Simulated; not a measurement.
# Si3BiO6, PBEsol: a self-consistent calculation at fixed positions

Program: an electronic-structure code (development build), plane waves with its own PAW datasets. The cell is a known structure type with other elements put in, at an estimated volume. It was generated, and needn't be a real material.

## Input

Lengths are in Å, energies in eV and positions fractional. Keys for the starting density, mixing and convergence are left out.

```yaml
crystal:
  lattice:
    - [3.868113, 2.714093, 0.0]
    - [3.868113, -2.714093, 0.0]
    - [1.905051, 0.0, -6.813935]
  atoms:
    - { symbol: Si, position: [0.709, 0.291, 0.5] }
    - { symbol: Si, position: [0.308, 0.196, 0.306] }
    - { symbol: Si, position: [0.804, 0.692, 0.694] }
    - { symbol: Bi, position: [0.0, 0.0, 0.0] }
    - { symbol: O, position: [0.395, 0.313, 0.451] }
    - { symbol: O, position: [0.687, 0.605, 0.549] }
    - { symbol: O, position: [0.498, 0.086, 0.124] }
    - { symbol: O, position: [0.914, 0.502, 0.876] }
    - { symbol: O, position: [0.793, 0.023, 0.684] }
    - { symbol: O, position: [0.977, 0.207, 0.316] }
kpoints:
  mp_grid: { grid: [4, 4, 3], shift: [0.5, 0.5, 0.5] }
magnetization:
  spin_polarized: false
scf:
  occupations: { method: fermi_dirac }
  lower_state_search: "off"
hamiltonian:
  pseudopotentials: { kind: paw }
  xc: pbesol
basis:
  ecutwfc: 420
```

## Result

- Free energy: -17469.6850 eV per cell, -1746.9685 eV per atom (its zero depends on the PAW datasets)
- Energy extrapolated to zero smearing: -17469.6202 eV per cell
- Valence electrons: 63
- k-points at the start of the run: 16
- Spin: not polarised

Electrons near each atom are the smooth valence density's integral over a sphere (radii in Å: Si 1.40, Bi 1.40, O 0.95). The spheres may overlap, only waves up to 11 Å⁻¹ are summed, and the values aren't ionic charges.

| Atom | Electrons |
|---|---|
| Si 1 | 7.95 |
| Si 2 | 8.20 |
| Si 3 | 8.20 |
| Bi 4 | 12.70 |
| O 5 | 6.12 |
| O 6 | 6.12 |
| O 7 | 5.86 |
| O 8 | 5.86 |
| O 9 | 6.03 |
| O 10 | 6.03 |

Long-wave Fourier components of the smooth valence density, as its integral over the cell times exp(-iG·r), in electrons:

| h k l | d, Å | Re | Im |
|---|---|---|---|
| 0 0 1 | 6.814 | 0.78 | 0.00 |
| 0 1 0 | 4.387 | 9.80 | -11.8 |
| 1 0 0 | 4.387 | 9.80 | 11.8 |
| 0 1 1 | 3.988 | 1.93 | -1.43 |
| 1 0 1 | 3.988 | 1.93 | 1.43 |
| 1 1 0 | 3.725 | 0.73 | 0.00 |
| 1 1 1 | 3.717 | 2.12 | 0.00 |
| 0 1 -1 | 3.448 | 21.6 | 7.76 |
| 1 0 -1 | 3.448 | 21.6 | -7.76 |
| 0 0 2 | 3.407 | 9.42 | 0.00 |
| 1 1 -1 | 2.951 | 4.22 | 0.00 |
| 1 1 2 | 2.939 | 11.1 | 0.00 |
| 0 1 2 | 2.925 | 4.71 | -7.91 |
| 1 0 2 | 2.925 | 4.71 | 7.91 |

This state isn't known to be the ground state.
